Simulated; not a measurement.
# FeCr, PBE: a self-consistent calculation at fixed positions

Program: an electronic-structure code (development build), plane waves with its own PAW datasets. The cell is a known structure type with other elements put in, at an estimated volume, with no exact symmetry. It was generated, and needn't be a real material.

## Input

Lengths are in Å, energies in eV and positions fractional. Keys for the starting density, mixing and convergence are left out.

```yaml
crystal:
  lattice:
    - [2.84829045, -0.03818998, 0.00408164]
    - [0.0493205, 2.78290207, -0.00685928]
    - [0.02500678, -0.02991608, 2.79301285]
  atoms:
    - { symbol: Fe, position: [0.005317298, 0.983214211, 0.00394408], spin: 3.82, spin_axis: [0.2784, -0.95872, 0.05791] }
    - { symbol: Cr, position: [0.529503745, 0.529777664, 0.490714553], spin: 2.87, spin_axis: [-0.96968, 0.242, 0.03396] }
kpoints:
  mp_grid: { grid: [6, 6, 6], shift: [0.5, 0.5, 0.0] }
magnetization:
  noncollinear: true
  spin_orbit: false
scf:
  occupations: { method: methfessel_paxton, width: 0.1752 }
hamiltonian:
  pseudopotentials: { kind: paw }
  xc: pbe
basis:
  ecutwfc: 420
```

## Result

The moments were held by a constraint that the input above leaves out: spin_locking {"lock_directions": true}.

- Free energy: -7857.7920 eV per cell, -3928.8960 eV per atom (its zero depends on the PAW datasets)
- Energy extrapolated to zero smearing: -7857.7919 eV per cell
- Valence electrons: 30
- k-points at the start of the run: 108
- Spin: spinor wavefunctions
- Total spin moment of the cell: about (0.4, -1.4, 0.1) μB

Electrons near each atom are the smooth valence density's integral over a sphere (radii in Å: Fe 1.40, Cr 1.40). The spheres may overlap, only waves up to 11 Å⁻¹ are summed, and the values aren't ionic charges. The spin moments are the program's own, under a smooth weight round each atom that overlaps its neighbours', so an atom can show some of a neighbour's spin and they needn't add up to the total.

| Atom | Electrons | Spin moment (x, y, z), μB |
|---|---|---|
| Fe 1 | 16.33 | 0.40, -1.38, 0.08 |
| Cr 2 | 14.01 | 0.01, -0.02, 0.00 |

Long-wave Fourier components of the smooth valence density, as its integral over the cell times exp(-iG·r), in electrons:

| h k l | d, Å | Re | Im |
|---|---|---|---|
| 1 0 0 | 2.848 | 2.19 | 1.32 |
| 0 0 1 | 2.793 | 2.05 | -0.80 |
| 0 1 0 | 2.783 | 2.13 | 2.84 |
| 1 0 1 | 2.005 | 14.8 | -1.32 |
| 1 1 0 | 1.995 | 14.4 | -1.77 |
| 1 -1 0 | 1.986 | 14.7 | -1.14 |
| 0 1 -1 | 1.984 | 14.5 | -0.50 |
| 1 0 -1 | 1.984 | 14.6 | -1.63 |
| 0 1 1 | 1.959 | 14.5 | -0.16 |
| 1 -1 1 | 1.631 | 1.48 | -1.38 |
| 1 1 -1 | 1.625 | 1.97 | 2.73 |
| 1 1 1 | 1.622 | 1.79 | 1.85 |
| 1 -1 -1 | 1.606 | 1.50 | -0.46 |
| 2 0 0 | 1.424 | 9.19 | -1.83 |
